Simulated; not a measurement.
# TaS2Re, PBE: a self-consistent calculation at fixed positions

Program: an electronic-structure code (development build), plane waves with its own PAW datasets. The cell is a known structure type with other elements put in, then strained and with its atoms displaced. It was generated, and needn't be a real material.

## Input

Lengths are in Å, energies in eV and positions fractional. Keys for the starting density, mixing and convergence are left out.

```yaml
crystal:
  lattice:
    - [3.192533, -0.010524, -0.011428]
    - [-1.605381, 2.67074, -0.02426]
    - [-0.031063, -0.094074, 8.427606]
  atoms:
    - { symbol: Ta, position: [0.402839, 0.659102, 0.481033] }
    - { symbol: S, position: [0.039667, 0.002935, 0.333067] }
    - { symbol: S, position: [0.993475, 0.929173, 0.681781] }
    - { symbol: Re, position: [0.975872, 0.048961, 0.008828] }
kpoints:
  mp_grid: { grid: [7, 7, 2], shift: [0.5, 0.0, 0.0] }
magnetization:
  spin_polarized: false
scf:
  occupations: { method: fermi_dirac }
  lower_state_search: "off"
hamiltonian:
  pseudopotentials: { kind: paw }
  xc: pbe
basis:
  ecutwfc: 420
```

## Result

- Free energy: -22602.2662 eV per cell, -5650.5665 eV per atom (its zero depends on the PAW datasets)
- Energy extrapolated to zero smearing: -22602.2020 eV per cell
- Valence electrons: 40
- k-points at the start of the run: 50
- Spin: not polarised

Electrons near each atom are the smooth valence density's integral over a sphere (radii in Å: Ta 1.40, S 1.32, Re 1.40). The spheres may overlap, only waves up to 11 Å⁻¹ are summed, and the values aren't ionic charges.

| Atom | Electrons |
|---|---|
| Ta 1 | 12.17 |
| S 2 | 6.16 |
| S 3 | 5.52 |
| Re 4 | 13.00 |

Long-wave Fourier components of the smooth valence density, as its integral over the cell times exp(-iG·r), in electrons:

| h k l | d, Å | Re | Im |
|---|---|---|---|
| 0 0 1 | 8.426 | -2.87 | -1.92 |
| 0 0 2 | 4.213 | 14.9 | 1.34 |
| 0 0 3 | 2.809 | 6.41 | -4.10 |
| 1 -1 0 | 2.747 | 10.5 | 7.79 |
| 1 0 0 | 2.731 | 6.55 | -2.76 |
| 0 1 0 | 2.665 | 7.49 | 3.57 |
| 1 -1 1 | 2.616 | 5.69 | -2.36 |
| 1 0 -1 | 2.611 | 10.2 | 4.09 |
| 1 -1 -1 | 2.608 | 3.38 | -1.58 |
| 1 0 1 | 2.584 | 8.45 | 4.56 |
| 0 1 -1 | 2.557 | 7.83 | -6.69 |
| 0 1 1 | 2.525 | 7.06 | -6.77 |
| 1 0 -2 | 2.310 | -0.64 | -0.12 |
| 1 -1 2 | 2.307 | 2.49 | 7.09 |

This state isn't known to be the ground state.
